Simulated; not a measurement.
# Se6Yb2Nd2, PBE: a self-consistent calculation at fixed positions

Program: an electronic-structure code (development build), plane waves with its own PAW datasets. The cell is strained, with displaced atoms. It was generated, and needn't be a real material.

## Input

Lengths are in Å, energies in eV and positions fractional. Keys for the starting density, mixing and convergence are left out.

```yaml
crystal:
  lattice:
    - [3.939514, 0.074823, 0.118337]
    - [1.847776, -6.626019, 0.096925]
    - [-0.291562, 0.057061, -9.982113]
  atoms:
    - { symbol: Se, position: [0.074782, 0.827775, 0.736542] }
    - { symbol: Se, position: [0.894854, 0.188279, 0.258207] }
    - { symbol: Yb, position: [0.999923, 0.983294, 0.990409] }
    - { symbol: Yb, position: [0.997004, 0.001968, 0.496149] }
    - { symbol: Se, position: [0.363243, 0.266967, 0.920707] }
    - { symbol: Se, position: [0.653903, 0.722612, 0.44348] }
    - { symbol: Se, position: [0.651403, 0.708953, 0.063722] }
    - { symbol: Se, position: [0.354998, 0.292027, 0.557973] }
    - { symbol: Nd, position: [0.752934, 0.492913, 0.738664] }
    - { symbol: Nd, position: [0.238611, 0.494913, 0.236289] }
kpoints:
  mp_grid: { grid: [5, 3, 2], shift: [0.5, 0.5, 0.5] }
magnetization:
  spin_polarized: false
scf:
  occupations: { method: fermi_dirac }
  lower_state_search: "off"
hamiltonian:
  pseudopotentials: { kind: paw }
  xc: pbe
basis:
  ecutwfc: 420
```

## Result

- Free energy: -75080.0418 eV per cell, -7508.0042 eV per atom (its zero depends on the PAW datasets)
- Energy extrapolated to zero smearing: -75079.3266 eV per cell
- Valence electrons: 172
- k-points at the start of the run: 15
- Spin: not polarised

Electrons near each atom are the smooth valence density's integral over a sphere (radii in Å: Se 1.40, Yb 1.40, Nd 1.40). The spheres may overlap, only waves up to 11 Å⁻¹ are summed, and the values aren't ionic charges.

| Atom | Electrons |
|---|---|
| Se 1 | 15.13 |
| Se 2 | 15.14 |
| Yb 3 | 22.05 |
| Yb 4 | 22.15 |
| Se 5 | 15.05 |
| Se 6 | 15.07 |
| Se 7 | 15.10 |
| Se 8 | 15.08 |
| Nd 9 | 11.43 |
| Nd 10 | 11.44 |

Long-wave Fourier components of the smooth valence density, as its integral over the cell times exp(-iG·r), in electrons:

| h k l | d, Å | Re | Im |
|---|---|---|---|
| 0 0 1 | 9.968 | -3.07 | 2.30 |
| 0 1 0 | 6.660 | 21.1 | 0.39 |
| 0 1 -1 | 5.571 | 3.73 | -0.27 |
| 0 1 1 | 5.504 | -3.87 | 4.21 |
| 0 0 2 | 4.984 | 31.0 | 0.84 |
| 0 1 -2 | 4.016 | 30.9 | -2.33 |
| 0 1 2 | 3.966 | 42.4 | 12.4 |
| 1 0 0 | 3.811 | 28.5 | 3.54 |
| 1 1 0 | 3.733 | 24.0 | 3.67 |
| 1 0 -1 | 3.625 | -13.8 | -1.05 |
| 1 1 -1 | 3.567 | 10.7 | 0.30 |
| 1 0 1 | 3.497 | 11.0 | -0.69 |
| 1 1 1 | 3.429 | -12.8 | 1.33 |
| 0 2 0 | 3.330 | -8.40 | 4.53 |

This state isn't known to be the ground state.
